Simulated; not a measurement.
# Ge16Mo8, a composed functional: a self-consistent calculation at fixed positions

Program: an electronic-structure code (development build), plane waves with its own PAW datasets. The cell is a slab in vacuum. It was generated, and needn't be a real material.

## Input

Lengths are in Å, energies in eV and positions fractional. Keys for the starting density, mixing and convergence are left out.

```yaml
crystal:
  lattice:
    - [8.534316, 0.0, 0.0]
    - [-0.201099, 7.189637, 0.0]
    - [0.0, 0.0, 22.94990601]
  atoms:
    - { symbol: Ge, position: [0.062926, 0.779558, 0.41473331] }
    - { symbol: Ge, position: [0.049593, 0.56426, 0.55755869] }
    - { symbol: Ge, position: [0.532538, 0.525981, 0.45099383] }
    - { symbol: Ge, position: [0.581303, 0.253041, 0.58606487] }
    - { symbol: Ge, position: [0.482648, 0.136646, 0.47849836] }
    - { symbol: Ge, position: [0.482541, 0.931483, 0.62140728] }
    - { symbol: Ge, position: [0.924923, 0.085731, 0.37527676] }
    - { symbol: Ge, position: [0.960037, 0.882869, 0.52213936] }
    - { symbol: Mo, position: [0.193894, 0.089789, 0.4658772] }
    - { symbol: Mo, position: [0.196301, 0.853974, 0.60121705] }
    - { symbol: Mo, position: [0.693739, 0.186079, 0.39933051] }
    - { symbol: Mo, position: [0.684049, 0.945558, 0.52532629] }
    - { symbol: Mo, position: [0.338685, 0.700937, 0.39011795] }
    - { symbol: Mo, position: [0.330315, 0.462635, 0.54008972] }
    - { symbol: Mo, position: [0.825324, 0.589693, 0.46701119] }
    - { symbol: Mo, position: [0.828868, 0.327494, 0.60586634] }
    - { symbol: Ge, position: [0.634015, 0.84681, 0.42078955] }
    - { symbol: Ge, position: [0.612743, 0.601545, 0.55759591] }
    - { symbol: Ge, position: [0.136951, 0.449222, 0.43598309] }
    - { symbol: Ge, position: [0.164943, 0.180426, 0.58149167] }
    - { symbol: Ge, position: [0.887195, 0.242572, 0.49603598] }
    - { symbol: Ge, position: [0.867228, 0.970905, 0.62962811] }
    - { symbol: Ge, position: [0.350766, 0.035654, 0.37037189] }
    - { symbol: Ge, position: [0.342581, 0.827107, 0.50269934] }
kpoints:
  mp_grid: { grid: [2, 3, 1], shift: [0.5, 0.0, 0.0] }
magnetization:
  spin_polarized: false
scf:
  occupations: { method: fermi_dirac }
  lower_state_search: "off"
hamiltonian:
  pseudopotentials: { kind: paw }
  xc: { exchange: r2scan, correlation: pbesol }
efield:
  axis: 3
  dipole_correction: true
  amplitude: 0.266
basis:
  ecutwfc: 500
```

## Result

- Free energy: -108711.5725 eV per cell, -4529.6489 eV per atom (its zero depends on the PAW datasets)
- Energy extrapolated to zero smearing: -108711.2742 eV per cell
- Valence electrons: 336
- k-points at the start of the run: 3
- Spin: not polarised

Electrons near each atom are the smooth valence density's integral over a sphere (radii in Å: Ge 1.40, Mo 1.40). The spheres may overlap, only waves up to 11 Å⁻¹ are summed, and the values aren't ionic charges.

| Atom | Electrons |
|---|---|
| Ge 1 | 13.15 |
| Ge 2 | 13.13 |
| Ge 3 | 13.22 |
| Ge 4 | 13.36 |
| Ge 5 | 13.32 |
| Ge 6 | 12.83 |
| Ge 7 | 13.09 |
| Ge 8 | 13.33 |
| Mo 9 | 12.74 |
| Mo 10 | 12.66 |
| Mo 11 | 12.75 |
| Mo 12 | 12.83 |
| Mo 13 | 12.68 |
| Mo 14 | 12.56 |
| Mo 15 | 12.59 |
| Mo 16 | 12.67 |
| Ge 17 | 13.20 |
| Ge 18 | 13.09 |
| Ge 19 | 12.91 |
| Ge 20 | 13.02 |
| Ge 21 | 13.02 |
| Ge 22 | 12.77 |
| Ge 23 | 12.92 |
| Ge 24 | 13.22 |

Long-wave Fourier components of the smooth valence density, as its integral over the cell times exp(-iG·r), in electrons:

| h k l | d, Å | Re | Im |
|---|---|---|---|
| 0 0 1 | 22.950 | -292 | -0.39 |
| 0 0 2 | 11.475 | 183 | 0.05 |
| 1 0 0 | 8.531 | -3.03 | 0.43 |
| 1 0 1 | 7.996 | -6.06 | 3.12 |
| 1 0 -1 | 7.996 | 11.9 | -3.35 |
| 0 0 3 | 7.650 | -58.7 | 0.84 |
| 0 1 0 | 7.190 | 43.2 | 5.66 |
| 0 1 1 | 6.861 | -24.4 | -7.49 |
| 0 1 -1 | 6.861 | -34.2 | -4.29 |
| 1 0 2 | 6.846 | 8.67 | -5.30 |
| 1 0 -2 | 6.846 | -13.7 | 4.44 |
| 0 1 2 | 6.093 | -12.4 | 8.92 |
| 0 1 -2 | 6.093 | 7.04 | 3.56 |
| 0 0 4 | 5.737 | -30.2 | -1.34 |

This state isn't known to be the ground state.
